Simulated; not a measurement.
# Pt2Si2Tm, r2SCAN +U: a self-consistent calculation at fixed positions

Program: an electronic-structure code (development build), plane waves with its own PAW datasets. The cell is strained, with displaced atoms. It was generated, and needn't be a real material.

## Input

Lengths are in Å, energies in eV and positions fractional. Keys for the starting density, mixing and convergence are left out.

```yaml
crystal:
  lattice:
    - [0.026211, 4.121201, -0.046041]
    - [4.118266, 0.026211, 0.039051]
    - [2.025508, 2.1288, -4.855508]
  atoms:
    - { symbol: Pt, position: [0.773267, 0.300594, 0.434383] }
    - { symbol: Pt, position: [0.206333, 0.758806, 0.500762] }
    - { symbol: Si, position: [0.39599, 0.378474, 0.262617] }
    - { symbol: Si, position: [0.636665, 0.627246, 0.712084] }
    - { symbol: Tm, position: [0.984116, 0.961377, 0.998897], spin: 2.0 }
kpoints:
  mp_grid: { grid: [5, 5, 4], shift: [0.5, 0.5, 0.5] }
magnetization:
  spin_polarized: true
scf:
  occupations: { method: methfessel_paxton, width: 0.0342 }
hamiltonian:
  pseudopotentials: { kind: paw }
  xc: r2scan
  hubbard:
    projectors: all-electron-ortho-atomic
    sites: [{ species: Tm, l: f, u_eff: 5.05 }]
basis:
  ecutwfc: 500
```

## Result

- Free energy: -39277.6077 eV per cell, -7855.5215 eV per atom (its zero depends on the PAW datasets)
- Energy extrapolated to zero smearing: -39277.6078 eV per cell
- Valence electrons: 67
- k-points at the start of the run: 50
- Spin: collinear
- Total spin moment of the cell: about 2.0 μB

Electrons near each atom are the smooth valence density's integral over a sphere (radii in Å: Pt 1.40, Si 1.40, Tm 1.40). The spheres may overlap, only waves up to 11 Å⁻¹ are summed, and the values aren't ionic charges. The spin moments are the program's own, from other spheres that don't overlap.

| Atom | Electrons | Spin moment, μB |
|---|---|---|
| Pt 1 | 17.62 | 0.00 |
| Pt 2 | 17.58 | 0.00 |
| Si 3 | 4.45 | 0.00 |
| Si 4 | 4.14 | 0.00 |
| Tm 5 | 20.67 | 1.99 |

Eigenvalues of the Hubbard occupation matrices (spin up; spin down):

- Tm 5 4f: 1.00 1.00 1.00 1.00 1.00 1.00 1.00; 0.02 0.02 1.00 1.00 1.00 1.00 1.00

Long-wave Fourier components of the smooth valence density, as its integral over the cell times exp(-iG·r), in electrons:

| h k l | d, Å | Re | Im |
|---|---|---|---|
| 0 0 1 | 4.850 | -9.63 | -5.77 |
| 1 0 1 | 3.824 | 15.4 | 1.92 |
| 0 1 0 | 3.817 | 11.0 | 4.95 |
| 0 1 1 | 3.764 | 12.8 | 4.19 |
| 1 0 0 | 3.762 | 20.2 | 2.37 |
| 1 1 1 | 2.932 | -4.79 | 3.40 |
| 1 -1 0 | 2.894 | -3.45 | -7.66 |
| 1 0 2 | 2.572 | 11.6 | -0.14 |
| 0 1 -1 | 2.567 | 20.4 | 0.82 |
| 0 1 2 | 2.520 | 19.4 | 4.77 |
| 1 -1 1 | 2.518 | 29.5 | 6.05 |
| 1 0 -1 | 2.516 | 7.33 | 2.13 |
| 1 1 2 | 2.512 | 29.7 | 9.89 |
| 1 1 0 | 2.506 | 29.8 | 2.60 |

This state isn't known to be the ground state. An open f shell has many self-consistent states, and a run often ends in a higher one.
